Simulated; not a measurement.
# NiF5Au, PBEsol: a self-consistent calculation at fixed positions

Program: an electronic-structure code (development build), plane waves with its own PAW datasets. The cell is a known structure type with other elements put in, then strained and with its atoms displaced. It was generated, and needn't be a real material.

## Input

Lengths are in Å, energies in eV and positions fractional. Keys for the starting density, mixing and convergence are left out.

```yaml
crystal:
  lattice:
    - [5.787264, -0.17692, -0.021546]
    - [-0.125507, 4.652348, -0.09015]
    - [-0.568727, -1.089238, 3.313135]
  atoms:
    - { symbol: Ni, position: [0.991403, 0.999585, 0.994965] }
    - { symbol: F, position: [0.166982, 0.267116, 0.818513] }
    - { symbol: F, position: [0.86049, 0.719776, 0.179335] }
    - { symbol: F, position: [0.495462, 0.532653, 0.491604] }
    - { symbol: F, position: [0.69136, 0.144837, 0.902163] }
    - { symbol: F, position: [0.314596, 0.872176, 0.120579] }
    - { symbol: Au, position: [0.50372, 0.518877, 0.984618] }
kpoints:
  mp_grid: { grid: [3, 4, 6], shift: [0.5, 0.5, 0.5] }
magnetization:
  spin_polarized: true
  magnetic_field: 2.05
scf:
  occupations: { method: fermi_dirac, width: 0.0344 }
hamiltonian:
  pseudopotentials: { kind: paw }
  xc: pbesol
basis:
  ecutwfc: 420
```

## Result

- Free energy: -22805.8115 eV per cell, -3257.9731 eV per atom (its zero depends on the PAW datasets)
- Energy extrapolated to zero smearing: -22805.8024 eV per cell
- Valence electrons: 72
- k-points at the start of the run: 36
- Spin: collinear
- Total spin moment of the cell: about 1.1 μB

Electrons near each atom are the smooth valence density's integral over a sphere (radii in Å: Ni 1.38, F 0.96, Au 1.40). The spheres may overlap, only waves up to 11 Å⁻¹ are summed, and the values aren't ionic charges. The spin moments are the program's own, from other spheres that don't overlap.

| Atom | Electrons | Spin moment, μB |
|---|---|---|
| Ni 1 | 17.86 | 1.04 |
| F 2 | 6.69 | 0.02 |
| F 3 | 6.70 | 0.03 |
| F 4 | 7.05 | 0.00 |
| F 5 | 6.68 | 0.01 |
| F 6 | 6.69 | 0.01 |
| Au 7 | 18.90 | -0.07 |

Long-wave Fourier components of the smooth valence density, as its integral over the cell times exp(-iG·r), in electrons:

| h k l | d, Å | Re | Im |
|---|---|---|---|
| 1 0 0 | 5.682 | -3.91 | 0.49 |
| 0 1 0 | 4.378 | 1.12 | 2.51 |
| 1 -1 0 | 3.678 | 30.8 | 1.89 |
| 1 1 0 | 3.290 | 26.6 | -1.87 |
| 0 0 1 | 3.289 | 34.3 | 0.75 |
| 0 1 -1 | 3.194 | -3.19 | 0.40 |
| 1 0 -1 | 3.104 | 5.04 | 2.29 |
| 1 1 -1 | 2.904 | 20.3 | -0.68 |
| 2 0 0 | 2.841 | 18.1 | 2.10 |
| 1 -1 1 | 2.678 | 5.36 | 2.34 |
| 1 0 1 | 2.644 | 8.45 | 0.76 |
| 2 -1 0 | 2.519 | 7.64 | -2.65 |
| 2 0 -1 | 2.377 | -2.13 | 0.92 |
| 0 1 1 | 2.287 | 23.6 | -0.84 |

This state isn't known to be the ground state.
